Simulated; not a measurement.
# ErS, PBE: a self-consistent calculation at fixed positions

Program: an electronic-structure code (development build), plane waves with its own PAW datasets. The cell is a known structure type with other elements put in, at an estimated volume. It was generated, and needn't be a real material.

## Input

Lengths are in Å, energies in eV and positions fractional. Keys for the starting density, mixing and convergence are left out.

```yaml
crystal:
  lattice:
    - [0.0, 2.727844, 2.727844]
    - [2.727844, 0.0, 2.727844]
    - [2.727844, 2.727844, 0.0]
  atoms:
    - { symbol: Er, position: [0.0, 0.0, 0.0] }
    - { symbol: S, position: [0.5, 0.5, 0.5] }
kpoints:
  mp_grid: { grid: [6, 6, 6], shift: [0.0, 0.0, 0.0] }
magnetization:
  spin_polarized: false
scf:
  occupations: { method: fermi_dirac }
  lower_state_search: "off"
hamiltonian:
  pseudopotentials: { kind: paw }
  xc: pbe
basis:
  ecutwfc: 420
```

## Result

- Free energy: -12992.5087 eV per cell, -6496.2543 eV per atom (its zero depends on the PAW datasets)
- Energy extrapolated to zero smearing: -12992.2495 eV per cell
- Valence electrons: 28
- k-points at the start of the run: 16
- Spin: not polarised

Electrons near each atom are the smooth valence density's integral over a sphere (radii in Å: Er 1.40, S 1.32). The spheres may overlap, only waves up to 11 Å⁻¹ are summed, and the values aren't ionic charges.

| Atom | Electrons |
|---|---|
| Er 1 | 20.14 |
| S 2 | 5.54 |

Long-wave Fourier components of the smooth valence density, as its integral over the cell times exp(-iG·r), in electrons:

| h k l | d, Å | Re | Im |
|---|---|---|---|
| 0 0 1 | 3.150 | 12.1 | 0.00 |
| 0 1 0 | 3.150 | 12.1 | 0.00 |
| 1 0 0 | 3.150 | 12.1 | 0.00 |
| 1 1 1 | 3.150 | 12.1 | 0.00 |
| 0 1 1 | 2.728 | 15.9 | 0.00 |
| 1 0 1 | 2.728 | 15.9 | 0.00 |
| 1 1 0 | 2.728 | 15.9 | 0.00 |
| 0 1 -1 | 1.929 | 10.5 | 0.00 |
| 1 0 -1 | 1.929 | 10.5 | 0.00 |
| 1 1 2 | 1.929 | 10.5 | 0.00 |
| 1 2 1 | 1.929 | 10.5 | 0.00 |
| 1 -1 0 | 1.929 | 10.5 | 0.00 |
| 2 1 1 | 1.929 | 10.5 | 0.00 |
| 1 1 -1 | 1.645 | 7.74 | 0.00 |

This state isn't known to be the ground state.
